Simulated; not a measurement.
# O, a composed functional: a self-consistent calculation at fixed positions

Program: an electronic-structure code (development build), plane waves with its own PAW datasets. The system is an isolated atom, molecule or cluster in a periodic box.

## Input

Lengths are in Å, energies in eV and positions fractional. Keys for the starting density, mixing and convergence are left out.

```yaml
crystal:
  lattice:
    - [10.382695, 0.0, 0.0]
    - [0.0, 9.719746, 0.0]
    - [0.0, 0.0, 11.219786]
  atoms:
    - { symbol: O, position: [0.112875, 0.120171, 0.852579] }
kpoints:
  mp_grid: { grid: [1, 1, 1], shift: [0.0, 0.0, 0.0] }
magnetization:
  spin_polarized: false
scf:
  occupations: { method: fermi_dirac }
  lower_state_search: "off"
hamiltonian:
  pseudopotentials: { kind: paw }
  xc:
    exchange: { pbe: { weight: 1.0, kappa: 0.87, mu: 0.1802 } }
    correlation: lda
basis:
  ecutwfc: 420
```

## Result

- Free energy: -565.6187 eV per cell, -565.6187 eV per atom (its zero depends on the PAW datasets)
- Energy extrapolated to zero smearing: -565.4277 eV per cell
- Valence electrons: 6
- k-points at the start of the run: 1
- Spin: not polarised

Electrons near each atom are the smooth valence density's integral over a sphere (radii in Å: O 0.95). The spheres may overlap, only waves up to 11 Å⁻¹ are summed, and the values aren't ionic charges.

| Atom | Electrons |
|---|---|
| O 1 | 5.00 |

Long-wave Fourier components of the smooth valence density, as its integral over the cell times exp(-iG·r), in electrons:

| h k l | d, Å | Re | Im |
|---|---|---|---|
| 0 0 1 | 11.220 | 3.51 | 4.66 |
| 1 0 0 | 10.383 | 4.41 | -3.78 |
| 0 1 0 | 9.720 | 4.21 | -3.96 |
| 1 0 1 | 7.620 | 5.51 | 1.22 |
| 1 0 -1 | 7.620 | -0.36 | -5.63 |
| 0 1 1 | 7.346 | 5.54 | 0.96 |
| 0 1 -1 | 7.346 | -0.62 | -5.59 |
| 1 1 0 | 7.096 | 0.59 | -5.56 |
| 1 -1 0 | 7.096 | 5.59 | 0.26 |
| 1 1 1 | 5.997 | 4.67 | -2.79 |
| 1 1 -1 | 5.997 | -3.98 | -3.72 |
| 1 -1 1 | 5.997 | 3.07 | 4.50 |
| 1 -1 -1 | 5.997 | 3.47 | -4.20 |
| 0 0 2 | 5.610 | -1.49 | 5.16 |

This state isn't known to be the ground state.
